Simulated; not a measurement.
# Cu2Si, r2SCAN0: a self-consistent calculation at fixed positions

Program: an electronic-structure code (development build), plane waves with its own PAW datasets. The cell is a known structure type with other elements put in, at an estimated volume. It was generated, and needn't be a real material.

## Input

Lengths are in Å, energies in eV and positions fractional. Keys for the starting density, mixing and convergence are left out.

```yaml
crystal:
  lattice:
    - [0.0, 3.10672329, 3.10672329]
    - [3.10672329, 0.0, 3.10672329]
    - [3.10672329, 3.10672329, 0.0]
  atoms:
    - { symbol: Cu, position: [0.25, 0.25, 0.25], spin: 1.0 }
    - { symbol: Cu, position: [0.75, 0.75, 0.75], spin: 1.0 }
    - { symbol: Si, position: [0.0, 0.0, 0.0], spin: 0.0 }
kpoints:
  mp_grid: { grid: [3, 3, 3], shift: [0, 0, 0] }
magnetization:
  spin_polarized: true
scf:
  occupations: { method: fermi_dirac }
hamiltonian:
  pseudopotentials: { kind: paw }
  xc: r2scan0
basis:
  ecutwfc: 500
```

## Result

The hybrid ran on the mesh above. Its free energy and density were then corrected to a 5×5×5 mesh, by adding the change that an r2SCAN run showed between the two meshes.

- Free energy: -13895.0961 eV per cell, -4631.6987 eV per atom (its zero depends on the PAW datasets)
- Valence electrons: 42
- Spin: collinear
- Total spin moment of the cell: about -0.6 μB

Electrons near each atom are the smooth valence density's integral over a sphere (radii in Å: Cu 1.40, Si 1.40). The spheres may overlap, only waves up to 11 Å⁻¹ are summed, and the values aren't ionic charges. The spin moments are the program's own, from other spheres that don't overlap.

| Atom | Electrons | Spin moment, μB |
|---|---|---|
| Cu 1 | 18.28 | -0.06 |
| Cu 2 | 18.28 | -0.06 |
| Si 3 | 2.84 | -0.20 |

Long-wave Fourier components of the smooth valence density, as the integral over the cell of the density times exp(-iG·r), in electrons:

| h k l | d, Å | Re | Im |
|---|---|---|---|
| 0 0 1 | 3.587 | 1.50 | 0.00 |
| 0 1 0 | 3.587 | 1.50 | 0.00 |
| 1 0 0 | 3.587 | 1.50 | 0.00 |
| 1 1 1 | 3.587 | 1.50 | 0.00 |
| 0 1 1 | 3.107 | -28.6 | 0.00 |
| 1 0 1 | 3.107 | -28.5 | 0.00 |
| 1 1 0 | 3.107 | -28.6 | 0.00 |
| 1 2 1 | 2.197 | 24.7 | 0.00 |
| 2 1 1 | 2.197 | 24.7 | 0.00 |
| 0 1 -1 | 2.197 | 24.7 | 0.00 |
| 1 0 -1 | 2.197 | 24.7 | 0.00 |
| 1 1 2 | 2.197 | 24.7 | 0.00 |
| 1 -1 0 | 2.197 | 24.7 | 0.00 |
| 0 1 2 | 1.873 | -0.13 | 0.00 |

This state isn't known to be the ground state. The atoms' spin moments are those before the correction to the finer mesh.
